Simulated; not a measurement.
# Ge2Mn6C2, PBE: a self-consistent calculation at fixed positions

Program: an electronic-structure code (development build), plane waves with its own PAW datasets. The cell is strained, with displaced atoms. It was generated, and needn't be a real material.

## Input

Lengths are in Å, energies in eV and positions fractional. Keys for the starting density, mixing and convergence are left out.

```yaml
crystal:
  lattice:
    - [0.060805, 5.395052, -0.031385]
    - [5.387967, 0.060805, -0.16318]
    - [2.846741, 2.751462, -4.203249]
  atoms:
    - { symbol: Ge, position: [0.753739, 0.262361, 0.492491] }
    - { symbol: Ge, position: [0.245014, 0.754872, 0.501366] }
    - { symbol: Mn, position: [0.705934, 0.192216, 0.003105] }
    - { symbol: Mn, position: [0.200905, 0.291221, 0.001273] }
    - { symbol: Mn, position: [0.30782, 0.812033, 0.990187] }
    - { symbol: Mn, position: [0.800437, 0.703391, 0.005278] }
    - { symbol: C, position: [0.015666, 0.001327, 0.982526] }
    - { symbol: C, position: [0.48126, 0.488202, 0.013468] }
    - { symbol: Mn, position: [0.258333, 0.253239, 0.501053] }
    - { symbol: Mn, position: [0.744217, 0.757899, 0.495973] }
kpoints:
  mp_grid: { grid: [4, 4, 5], shift: [0.0, 0.5, 0.0] }
magnetization:
  spin_polarized: true
  magnetic_field: 8.17
scf:
  occupations: { method: fermi_dirac, width: 0.0509 }
hamiltonian:
  pseudopotentials: { kind: paw }
  xc: pbe
basis:
  ecutwfc: 420
```

## Result

- Free energy: -32485.4517 eV per cell, -3248.5452 eV per atom (its zero depends on the PAW datasets)
- Energy extrapolated to zero smearing: -32485.4259 eV per cell
- Valence electrons: 126
- k-points at the start of the run: 40
- Spin: collinear
- Total spin moment of the cell: about 2.2 μB

Electrons near each atom are the smooth valence density's integral over a sphere (radii in Å: Ge 1.40, Mn 1.40, C 1.06). The spheres may overlap, only waves up to 11 Å⁻¹ are summed, and the values aren't ionic charges. The spin moments are the program's own, from other spheres that don't overlap.

| Atom | Electrons | Spin moment, μB |
|---|---|---|
| Ge 1 | 13.15 | -0.01 |
| Ge 2 | 13.12 | -0.01 |
| Mn 3 | 15.04 | 1.50 |
| Mn 4 | 15.09 | 1.68 |
| Mn 5 | 15.19 | 1.49 |
| Mn 6 | 15.01 | 1.65 |
| C 7 | 4.28 | -0.05 |
| C 8 | 4.11 | -0.05 |
| Mn 9 | 14.90 | -2.11 |
| Mn 10 | 14.68 | -2.38 |

Long-wave Fourier components of the smooth valence density, as its integral over the cell times exp(-iG·r), in electrons:

| h k l | d, Å | Re | Im |
|---|---|---|---|
| 0 1 1 | 4.627 | 1.68 | 0.46 |
| 1 0 1 | 4.528 | 2.65 | -0.11 |
| 1 0 0 | 4.485 | -0.66 | -0.36 |
| 0 1 0 | 4.380 | 2.22 | -0.48 |
| 0 0 1 | 4.100 | 7.90 | -0.57 |
| 1 1 1 | 3.852 | 2.63 | -0.28 |
| 1 -1 0 | 3.768 | 3.53 | -0.47 |
| 1 1 2 | 2.881 | -0.55 | 0.94 |
| 1 -1 -1 | 2.823 | -0.23 | 1.22 |
| 1 1 0 | 2.739 | -1.70 | -0.99 |
| 1 -1 1 | 2.728 | -0.40 | 0.15 |
| 2 0 1 | 2.697 | 9.99 | 2.02 |
| 0 2 1 | 2.690 | 10.2 | -2.59 |
| 0 1 2 | 2.498 | 1.00 | 0.84 |

This state isn't known to be the ground state.
